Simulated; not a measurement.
# AgO2Ni, r2SCAN: a self-consistent calculation at fixed positions

Program: an electronic-structure code (development build), plane waves with its own PAW datasets. The cell is a known structure type with other elements put in, at an estimated volume. It was generated, and needn't be a real material.

## Input

Lengths are in Å, energies in eV and positions fractional. Keys for the starting density, mixing and convergence are left out.

```yaml
crystal:
  lattice:
    - [2.952097, 0.0, 0.0]
    - [-1.476048, 2.556593, 0.0]
    - [-1.476048, 0.852194, 6.019272]
  atoms:
    - { symbol: Ag, position: [0.0, 0.0, 0.0] }
    - { symbol: O, position: [0.1112, 0.8888, 0.3336] }
    - { symbol: O, position: [0.8888, 0.1112, 0.6664] }
    - { symbol: Ni, position: [0.5, 0.5, 0.5] }
kpoints:
  mp_grid: { grid: [7, 7, 3], shift: [0.5, 0.5, 0.5] }
magnetization:
  spin_polarized: false
scf:
  occupations: { method: fermi_dirac, width: 0.0354 }
  lower_state_search: "off"
hamiltonian:
  pseudopotentials: { kind: paw }
  xc: r2scan
basis:
  ecutwfc: 500
```

## Result

- Free energy: -14583.9850 eV per cell, -3645.9962 eV per atom (its zero depends on the PAW datasets)
- Energy extrapolated to zero smearing: -14583.9779 eV per cell
- Valence electrons: 49
- k-points at the start of the run: 44
- Spin: not polarised

Electrons near each atom are the smooth valence density's integral over a sphere (radii in Å: Ag 1.40, O 0.95, Ni 1.38). The spheres may overlap, only waves up to 11 Å⁻¹ are summed, and the values aren't ionic charges.

| Atom | Electrons |
|---|---|
| Ag 1 | 18.26 |
| O 2 | 5.68 |
| O 3 | 5.68 |
| Ni 4 | 18.20 |

Long-wave Fourier components of the smooth valence density, as its integral over the cell times exp(-iG·r), in electrons:

| h k l | d, Å | Re | Im |
|---|---|---|---|
| 0 0 1 | 6.019 | -5.18 | 0.00 |
| 0 0 2 | 3.010 | 21.7 | 0.00 |
| 1 0 0 | 2.531 | 4.57 | 0.00 |
| 1 -1 -1 | 2.531 | 4.57 | 0.00 |
| 0 1 0 | 2.531 | 4.57 | 0.00 |
| 1 0 -1 | 2.460 | 24.1 | 0.00 |
| 1 -1 0 | 2.460 | 24.1 | 0.00 |
| 0 1 1 | 2.460 | 24.1 | 0.00 |
| 0 1 -1 | 2.225 | 14.5 | 0.00 |
| 1 0 1 | 2.225 | 14.5 | 0.00 |
| 1 -1 -2 | 2.225 | 14.5 | 0.00 |
| 0 1 2 | 2.087 | -7.88 | 0.00 |
| 1 0 -2 | 2.087 | -7.88 | 0.00 |
| 1 -1 1 | 2.087 | -7.88 | 0.00 |

This state isn't known to be the ground state.
